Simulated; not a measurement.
# BiS4Cd, a composed functional: a self-consistent calculation at fixed positions

Program: an electronic-structure code (development build), plane waves with its own PAW datasets. The cell is a known structure type with other elements put in, at an estimated volume. It was generated, and needn't be a real material.

## Input

Lengths are in Å, energies in eV and positions fractional. Keys for the starting density, mixing and convergence are left out.

```yaml
crystal:
  lattice:
    - [0.0, 0.0, 4.436799]
    - [5.881576, -5.881576, 2.218399]
    - [5.881576, 5.881576, -2.218399]
  atoms:
    - { symbol: Bi, position: [0.0, 0.0, 0.0] }
    - { symbol: S, position: [0.424, 0.014, 0.282] }
    - { symbol: S, position: [0.562, 0.282, 0.986] }
    - { symbol: S, position: [0.156, 0.986, 0.718] }
    - { symbol: S, position: [0.858, 0.718, 0.014] }
    - { symbol: Cd, position: [0.75, 0.5, 0.5] }
kpoints:
  mp_grid: { grid: [3, 1, 1], shift: [0, 0, 0] }
magnetization:
  spin_polarized: false
scf:
  occupations: { method: fermi_dirac, width: 0.0143 }
hamiltonian:
  pseudopotentials: { kind: paw }
  xc: { exchange: pbesol, correlation: pbesol, exx: { coeff: 0.09 } }
basis:
  ecutwfc: 420
```

## Result

The hybrid ran on the mesh above. Its free energy and density were then corrected to a 4×2×2 mesh, by adding the change that a PBEsol run showed between the two meshes.

- Free energy: -23989.3910 eV per cell, -3998.2318 eV per atom (its zero depends on the PAW datasets)
- Valence electrons: 59
- k-points at the start of the run: 2
- Spin: not polarised

Electrons near each atom are the smooth valence density's integral over a sphere (radii in Å: Bi 1.40, S 1.32, Cd 1.40). The spheres may overlap, only waves up to 11 Å⁻¹ are summed, and the values aren't ionic charges.

| Atom | Electrons |
|---|---|
| Bi 1 | 12.60 |
| S 2 | 4.89 |
| S 3 | 4.89 |
| S 4 | 4.89 |
| S 5 | 4.89 |
| Cd 6 | 18.46 |

Long-wave Fourier components of the smooth valence density, as its integral over the cell times exp(-iG·r), in electrons:

| h k l | d, Å | Re | Im |
|---|---|---|---|
| 0 0 1 | 8.318 | 3.38 | 0.00 |
| 0 1 0 | 8.318 | 3.38 | 0.00 |
| 0 1 1 | 5.882 | 25.9 | 0.00 |
| 0 1 -1 | 5.882 | 25.9 | 0.00 |
| 0 0 2 | 4.159 | 26.4 | 0.00 |
| 0 2 0 | 4.159 | 26.3 | -0.01 |
| 1 0 0 | 4.151 | 7.77 | 15.4 |
| 1 0 -1 | 4.151 | 7.75 | -15.4 |
| 1 1 0 | 4.151 | 7.75 | -15.4 |
| 1 1 -1 | 4.151 | 7.76 | 15.4 |
| 0 2 1 | 3.720 | -14.8 | -0.01 |
| 0 1 2 | 3.720 | -12.1 | -0.01 |
| 0 1 -2 | 3.720 | -14.8 | -0.02 |
| 0 2 -1 | 3.720 | -12.1 | 0.02 |

This state isn't known to be the ground state.
